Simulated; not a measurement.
# Fe2O6La2, PBE +U: a self-consistent calculation at fixed positions

Program: an electronic-structure code (development build), plane waves with its own PAW datasets. The cell is a known structure type with other elements put in, at an estimated volume. It was generated, and needn't be a real material.

## Input

Lengths are in Å, energies in eV and positions fractional. Keys for the starting density, mixing and convergence are left out.

```yaml
crystal:
  lattice:
    - [4.00955237, 0.0, 0.0]
    - [0.0, 4.00955237, 0.0]
    - [0.0, 0.0, 8.01910474]
  atoms:
    - { symbol: Fe, position: [0.0, 0.0, 0.0], spin: 5.0 }
    - { symbol: Fe, position: [0.0, 0.0, 0.5], spin: -5.0 }
    - { symbol: O, position: [0.5, 0.0, 0.0] }
    - { symbol: O, position: [0.5, 0.0, 0.5] }
    - { symbol: O, position: [0.0, 0.5, 0.0] }
    - { symbol: O, position: [0.0, 0.5, 0.5] }
    - { symbol: O, position: [0.0, 0.0, 0.25] }
    - { symbol: O, position: [0.0, 0.0, 0.75] }
    - { symbol: La, position: [0.5, 0.5, 0.25] }
    - { symbol: La, position: [0.5, 0.5, 0.75] }
kpoints:
  mp_grid: { grid: [5, 5, 3], shift: [0.5, 0.5, 0.5] }
magnetization:
  spin_polarized: true
scf:
  occupations: { method: fermi_dirac, width: 0.0117 }
hamiltonian:
  pseudopotentials: { kind: paw }
  xc: pbe
  hubbard:
    projectors: all-electron-ortho-atomic
    sites: [{ species: Fe, l: d, u_eff: 5.23 }]
basis:
  ecutwfc: 420
```

## Result

- Free energy: -24869.4089 eV per cell, -2486.9409 eV per atom (its zero depends on the PAW datasets)
- Energy extrapolated to zero smearing: -24869.4089 eV per cell
- Valence electrons: 90
- k-points at the start of the run: 12
- Spin: collinear
- Total spin moment of the cell: about 0.0 μB

Electrons near each atom are the smooth valence density's integral over a sphere (radii in Å: Fe 1.40, O 0.95, La 1.40). The spheres may overlap, only waves up to 11 Å⁻¹ are summed, and the values aren't ionic charges. The spin moments are the program's own, from other spheres that don't overlap.

| Atom | Electrons | Spin moment, μB |
|---|---|---|
| Fe 1 | 15.90 | 3.96 |
| Fe 2 | 15.90 | -3.96 |
| O 3 | 5.69 | 0.17 |
| O 4 | 5.69 | -0.17 |
| O 5 | 5.69 | 0.17 |
| O 6 | 5.69 | -0.17 |
| O 7 | 5.68 | 0.00 |
| O 8 | 5.68 | 0.00 |
| La 9 | 8.00 | 0.00 |
| La 10 | 8.00 | 0.00 |

Long-wave Fourier components of the smooth valence density, as the integral over the cell of the density times exp(-iG·r), in electrons:

| h k l | d, Å | Re | Im |
|---|---|---|---|
| 0 0 2 | 4.010 | 24.1 | 0.00 |
| 0 1 0 | 4.010 | 24.1 | 0.00 |
| 1 0 0 | 4.010 | 24.1 | 0.00 |
| 0 1 2 | 2.835 | 20.0 | 0.00 |
| 0 1 -2 | 2.835 | 20.0 | 0.00 |
| 1 0 2 | 2.835 | 20.0 | 0.00 |
| 1 0 -2 | 2.835 | 20.0 | 0.00 |
| 1 1 0 | 2.835 | 20.0 | 0.00 |
| 1 -1 0 | 2.835 | 20.0 | 0.00 |
| 1 1 2 | 2.315 | -7.60 | 0.00 |
| 1 1 -2 | 2.315 | -7.60 | 0.00 |
| 1 -1 2 | 2.315 | -7.60 | 0.00 |
| 1 -1 -2 | 2.315 | -7.60 | 0.00 |
| 0 0 4 | 2.005 | 37.7 | 0.00 |

This state isn't known to be the ground state.
